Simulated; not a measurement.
# P8Na2Au2, a composed functional: a self-consistent calculation at fixed positions

Program: an electronic-structure code (development build), plane waves with its own PAW datasets. The cell is a known structure type with other elements put in, at an estimated volume, with no exact symmetry. It was generated, and needn't be a real material.

## Input

Lengths are in Å, energies in eV and positions fractional. Keys for the starting density, mixing and convergence are left out.

```yaml
crystal:
  lattice:
    - [0.22334748, 6.59357788, -0.13183756]
    - [6.23412993, 0.22334748, 0.0438985]
    - [3.18791536, 3.53106767, -5.86340825]
  atoms:
    - { symbol: P, position: [0.806442, 0.314663, 0.730181] }
    - { symbol: P, position: [0.314892, 0.464499, 0.727972] }
    - { symbol: P, position: [0.452713, 0.960721, 0.727099] }
    - { symbol: P, position: [0.946998, 0.819615, 0.72741] }
    - { symbol: P, position: [0.692702, 0.540877, 0.275374] }
    - { symbol: P, position: [0.187919, 0.692359, 0.254638] }
    - { symbol: P, position: [0.03757, 0.195721, 0.271138] }
    - { symbol: P, position: [0.545809, 0.037842, 0.270357] }
    - { symbol: Na, position: [0.249615, 0.261165, 0.497119] }
    - { symbol: Na, position: [0.7535, 0.762011, 0.503453] }
    - { symbol: Au, position: [0.49273, 0.989315, 0.01207] }
    - { symbol: Au, position: [0.996675, 0.499225, 0.005894] }
kpoints:
  mp_grid: { grid: [3, 3, 3], shift: [0.5, 0.5, 0.0] }
magnetization:
  spin_polarized: false
scf:
  occupations: { method: fermi_dirac }
  lower_state_search: "off"
hamiltonian:
  pseudopotentials: { kind: paw }
  xc: { exchange: { rpbe: 0.76, b88: 0.24 }, correlation: pbe }
basis:
  ecutwfc: 420
```

## Result

- Free energy: -35377.8880 eV per cell, -2948.1573 eV per atom (its zero depends on the PAW datasets)
- Energy extrapolated to zero smearing: -35377.7946 eV per cell
- Valence electrons: 96
- k-points at the start of the run: 14
- Spin: not polarised

Electrons near each atom are the smooth valence density's integral over a sphere (radii in Å: P 1.39, Na 1.40, Au 1.40). The spheres may overlap, only waves up to 11 Å⁻¹ are summed, and the values aren't ionic charges.

| Atom | Electrons |
|---|---|
| P 1 | 4.23 |
| P 2 | 4.40 |
| P 3 | 4.19 |
| P 4 | 4.21 |
| P 5 | 4.52 |
| P 6 | 4.44 |
| P 7 | 4.39 |
| P 8 | 4.27 |
| Na 9 | 8.61 |
| Na 10 | 8.67 |
| Au 11 | 18.35 |
| Au 12 | 18.57 |

Long-wave Fourier components of the smooth valence density, as its integral over the cell times exp(-iG·r), in electrons:

| h k l | d, Å | Re | Im |
|---|---|---|---|
| 1 0 1 | 5.830 | -0.35 | -0.61 |
| 0 0 1 | 5.815 | 12.8 | -1.86 |
| 1 0 0 | 5.625 | 0.13 | 0.01 |
| 0 1 0 | 5.524 | 0.05 | 1.09 |
| 0 1 1 | 5.450 | -0.37 | 0.76 |
| 1 1 1 | 4.687 | -19.9 | -1.15 |
| 1 -1 0 | 4.370 | -19.2 | 1.14 |
| 1 1 2 | 3.681 | -40.4 | 2.09 |
| 1 1 0 | 3.618 | -40.4 | -0.76 |
| 1 -1 1 | 3.561 | -40.3 | 1.16 |
| 1 -1 -1 | 3.430 | -39.7 | -2.66 |
| 1 0 2 | 3.403 | 0.25 | 0.43 |
| 0 1 -1 | 3.315 | 0.03 | 1.33 |
| 2 0 1 | 3.288 | 28.7 | -0.42 |

This state isn't known to be the ground state.
